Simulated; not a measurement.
# Ru2Tl2Ag2, r2SCAN: a self-consistent calculation at fixed positions

Program: an electronic-structure code (development build), plane waves with its own PAW datasets. The cell is a known structure type with other elements put in, at an estimated volume. It was generated, and needn't be a real material.

## Input

Lengths are in Å, energies in eV and positions fractional. Keys for the starting density, mixing and convergence are left out.

```yaml
crystal:
  lattice:
    - [2.13044986, 3.69004708, 0.0]
    - [-2.13044986, 3.69004708, 0.0]
    - [0.0, 0.0, 8.36637619]
  atoms:
    - { symbol: Ru, position: [0.0, 0.0, 0.0] }
    - { symbol: Ru, position: [0.0, 0.0, 0.5] }
    - { symbol: Tl, position: [0.3333, 0.3334, 0.25] }
    - { symbol: Tl, position: [0.6666, 0.6667, 0.75] }
    - { symbol: Ag, position: [0.3333, 0.3334, 0.75] }
    - { symbol: Ag, position: [0.6666, 0.6667, 0.25] }
kpoints:
  mp_grid: { grid: [5, 5, 2], shift: [0.0, 0.0, 0.5] }
magnetization:
  spin_polarized: false
scf:
  occupations: { method: fermi_dirac }
  lower_state_search: "off"
hamiltonian:
  pseudopotentials: { kind: paw }
  xc: r2scan
basis:
  ecutwfc: 500
```

## Result

- Free energy: -49897.4964 eV per cell, -8316.2494 eV per atom (its zero depends on the PAW datasets)
- Energy extrapolated to zero smearing: -49897.3453 eV per cell
- Valence electrons: 96
- k-points at the start of the run: 9
- Spin: not polarised

Electrons near each atom are the smooth valence density's integral over a sphere (radii in Å: Ru 1.40, Tl 1.40, Ag 1.40). The spheres may overlap, only waves up to 11 Å⁻¹ are summed, and the values aren't ionic charges.

| Atom | Electrons |
|---|---|
| Ru 1 | 14.62 |
| Ru 2 | 14.62 |
| Tl 3 | 11.56 |
| Tl 4 | 11.56 |
| Ag 5 | 18.37 |
| Ag 6 | 18.37 |

Long-wave Fourier components of the smooth valence density, as its integral over the cell times exp(-iG·r), in electrons:

| h k l | d, Å | Re | Im |
|---|---|---|---|
| 0 0 2 | 4.183 | -24.2 | 0.00 |
| 0 1 0 | 3.690 | -0.08 | 0.01 |
| 1 0 0 | 3.690 | -0.08 | -0.01 |
| 1 1 0 | 3.690 | -0.06 | 0.00 |
| 0 1 1 | 3.376 | 10.2 | 0.00 |
| 0 1 -1 | 3.376 | -10.2 | 0.00 |
| 1 0 1 | 3.376 | 10.2 | 0.00 |
| 1 0 -1 | 3.376 | -10.2 | 0.00 |
| 1 1 1 | 3.376 | -10.2 | 0.00 |
| 1 1 -1 | 3.376 | 10.2 | 0.00 |
| 0 1 2 | 2.767 | 35.9 | -0.01 |
| 0 1 -2 | 2.767 | 35.9 | -0.01 |
| 1 0 2 | 2.767 | 35.9 | 0.01 |
| 1 0 -2 | 2.767 | 35.9 | 0.01 |

This state isn't known to be the ground state.
